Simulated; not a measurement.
# CrAs, a composed functional: a self-consistent calculation at fixed positions

Program: an electronic-structure code (development build), plane waves with its own PAW datasets. The cell is a known structure type with other elements put in, at an estimated volume. It was generated, and needn't be a real material.

## Input

Lengths are in Å, energies in eV and positions fractional. Keys for the starting density, mixing and convergence are left out.

```yaml
crystal:
  lattice:
    - [0.0, 2.78069668, 2.78069668]
    - [2.78069668, 0.0, 2.78069668]
    - [2.78069668, 2.78069668, 0.0]
  atoms:
    - { symbol: Cr, position: [0.0, 0.0, 0.0] }
    - { symbol: As, position: [0.25, 0.25, 0.25] }
kpoints:
  mp_grid: { grid: [6, 6, 6], shift: [0.0, 0.0, 0.0] }
magnetization:
  spin_polarized: false
scf:
  occupations: { method: fermi_dirac }
  lower_state_search: "off"
hamiltonian:
  pseudopotentials: { kind: paw }
  xc: { exchange: { slater: 0.79, rpbe: 0.21 }, correlation: pbe }
basis:
  ecutwfc: 420
```

## Result

- Free energy: -8076.7531 eV per cell, -4038.3766 eV per atom (its zero depends on the PAW datasets)
- Energy extrapolated to zero smearing: -8076.6600 eV per cell
- Valence electrons: 29
- k-points at the start of the run: 16
- Spin: not polarised

Electrons near each atom are the smooth valence density's integral over a sphere (radii in Å: Cr 1.40, As 1.40). The spheres may overlap, only waves up to 11 Å⁻¹ are summed, and the values aren't ionic charges.

| Atom | Electrons |
|---|---|
| Cr 1 | 13.31 |
| As 2 | 14.26 |

Long-wave Fourier components of the smooth valence density, as the integral over the cell of the density times exp(-iG·r), in electrons:

| h k l | d, Å | Re | Im |
|---|---|---|---|
| 0 0 1 | 3.211 | 9.70 | -10.5 |
| 0 1 0 | 3.211 | 9.70 | -10.5 |
| 1 0 0 | 3.211 | 9.70 | -10.5 |
| 1 1 1 | 3.211 | 9.70 | 10.5 |
| 0 1 1 | 2.781 | -0.67 | 0.00 |
| 1 0 1 | 2.781 | -0.67 | 0.00 |
| 1 1 0 | 2.781 | -0.67 | 0.00 |
| 0 1 -1 | 1.966 | 13.5 | 0.00 |
| 1 0 -1 | 1.966 | 13.5 | 0.00 |
| 1 1 2 | 1.966 | 13.5 | 0.00 |
| 1 2 1 | 1.966 | 13.5 | 0.00 |
| 1 -1 0 | 1.966 | 13.5 | 0.00 |
| 2 1 1 | 1.966 | 13.5 | 0.00 |
| 0 1 2 | 1.677 | 5.30 | 5.80 |

This state isn't known to be the ground state. Spin polarisation was switched off, and a magnetic state may lie much lower.
